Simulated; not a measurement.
# Tl2Hg2, a composed functional: a self-consistent calculation at fixed positions

Program: an electronic-structure code (development build), plane waves with its own PAW datasets. The cell is a known structure type with other elements put in, at an estimated volume. It was generated, and needn't be a real material.

## Input

Lengths are in Å, energies in eV and positions fractional. Keys for the starting density, mixing and convergence are left out.

```yaml
crystal:
  lattice:
    - [4.828401, 0.0, 0.0]
    - [0.0, 4.828401, 0.0]
    - [0.0, 0.0, 3.592696]
  atoms:
    - { symbol: Tl, position: [0.0, 0.5, 0.5] }
    - { symbol: Tl, position: [0.5, 0.0, 0.5] }
    - { symbol: Hg, position: [0.0, 0.0, 0.0] }
    - { symbol: Hg, position: [0.5, 0.5, 0.0] }
kpoints:
  mp_grid: { grid: [4, 4, 5], shift: [0.0, 0.0, 0.0] }
magnetization:
  spin_polarized: false
scf:
  occupations: { method: fermi_dirac }
  lower_state_search: "off"
hamiltonian:
  pseudopotentials: { kind: paw }
  xc: { exchange: { rpbe: 0.75, slater: 0.25 }, correlation: lda }
basis:
  ecutwfc: 420
```

## Result

- Free energy: -50548.2181 eV per cell, -12637.0545 eV per atom (its zero depends on the PAW datasets)
- Energy extrapolated to zero smearing: -50548.1880 eV per cell
- Valence electrons: 66
- k-points at the start of the run: 18
- Spin: not polarised

Electrons near each atom are the smooth valence density's integral over a sphere (radii in Å: Tl 1.40, Hg 1.40). The spheres may overlap, only waves up to 11 Å⁻¹ are summed, and the values aren't ionic charges.

| Atom | Electrons |
|---|---|
| Tl 1 | 11.45 |
| Tl 2 | 11.45 |
| Hg 3 | 18.75 |
| Hg 4 | 18.75 |

Long-wave Fourier components of the smooth valence density, as its integral over the cell times exp(-iG·r), in electrons:

| h k l | d, Å | Re | Im |
|---|---|---|---|
| 0 0 1 | 3.593 | 12.1 | 0.00 |
| 1 1 0 | 3.414 | 11.9 | 0.00 |
| 1 -1 0 | 3.414 | 11.9 | 0.00 |
| 1 1 1 | 2.475 | 31.6 | 0.00 |
| 1 1 -1 | 2.475 | 31.6 | 0.00 |
| 1 -1 1 | 2.475 | 31.6 | 0.00 |
| 1 -1 -1 | 2.475 | 31.6 | 0.00 |
| 0 2 0 | 2.414 | 30.6 | 0.00 |
| 2 0 0 | 2.414 | 30.6 | 0.00 |
| 0 2 1 | 2.004 | 7.91 | 0.00 |
| 0 2 -1 | 2.004 | 7.91 | 0.00 |
| 2 0 1 | 2.004 | 7.91 | 0.00 |
| 2 0 -1 | 2.004 | 7.91 | 0.00 |
| 0 0 2 | 1.796 | 18.9 | 0.00 |

This state isn't known to be the ground state.
